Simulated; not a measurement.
# Al2HgS4, r2SCAN: a self-consistent calculation at fixed positions

Program: an electronic-structure code (development build), plane waves with its own PAW datasets. The cell is strained, with displaced atoms. It was generated, and needn't be a real material.

## Input

Lengths are in Å, energies in eV and positions fractional. Keys for the starting density, mixing and convergence are left out.

```yaml
crystal:
  lattice:
    - [0.210012, 5.287468, -0.023432]
    - [5.338501, 0.210012, 0.012053]
    - [2.762989, 2.770643, -5.054123]
  atoms:
    - { symbol: Al, position: [0.476943, 0.498548, 0.020712] }
    - { symbol: Hg, position: [0.009449, 0.004125, 0.987467] }
    - { symbol: Al, position: [0.754032, 0.250961, 0.500348] }
    - { symbol: S, position: [0.384861, 0.414513, 0.742824] }
    - { symbol: S, position: [0.574289, 0.128157, 0.26552] }
    - { symbol: S, position: [0.879589, 0.890026, 0.692083] }
    - { symbol: S, position: [0.137307, 0.610266, 0.268075] }
kpoints:
  mp_grid: { grid: [4, 4, 4], shift: [0.5, 0.0, 0.0] }
magnetization:
  spin_polarized: false
scf:
  occupations: { method: fermi_dirac }
  lower_state_search: "off"
hamiltonian:
  pseudopotentials: { kind: paw }
  xc: r2scan
basis:
  ecutwfc: 500
```

## Result

- Free energy: -18537.4287 eV per cell, -2648.2041 eV per atom (its zero depends on the PAW datasets)
- Energy extrapolated to zero smearing: -18537.4287 eV per cell
- Valence electrons: 50
- k-points at the start of the run: 32
- Spin: not polarised

Electrons near each atom are the smooth valence density's integral over a sphere (radii in Å: Al 1.40, Hg 1.40, S 1.32). The spheres may overlap, only waves up to 11 Å⁻¹ are summed, and the values aren't ionic charges.

| Atom | Electrons |
|---|---|
| Al 1 | 2.81 |
| Hg 2 | 18.76 |
| Al 3 | 2.63 |
| S 4 | 5.52 |
| S 5 | 5.54 |
| S 6 | 5.54 |
| S 7 | 5.65 |

Long-wave Fourier components of the smooth valence density, as the integral over the cell of the density times exp(-iG·r), in electrons:

| h k l | d, Å | Re | Im |
|---|---|---|---|
| 0 0 1 | 5.048 | 13.7 | 0.90 |
| 0 1 0 | 4.721 | 14.1 | -1.68 |
| 0 1 1 | 4.701 | 13.1 | 1.22 |
| 1 0 1 | 4.693 | 12.5 | -1.07 |
| 1 0 0 | 4.658 | 13.5 | -1.05 |
| 1 1 1 | 3.905 | 15.0 | 0.47 |
| 1 -1 0 | 3.608 | 14.3 | 0.00 |
| 1 1 2 | 3.093 | 14.5 | -9.85 |
| 1 1 0 | 3.084 | 14.1 | 10.1 |
| 1 -1 1 | 2.949 | 11.5 | 10.3 |
| 1 -1 -1 | 2.922 | 13.5 | -11.1 |
| 0 1 -1 | 2.852 | 11.4 | -1.53 |
| 1 0 2 | 2.849 | 13.9 | 1.49 |
| 0 1 2 | 2.839 | 13.2 | 0.58 |

This state isn't known to be the ground state.
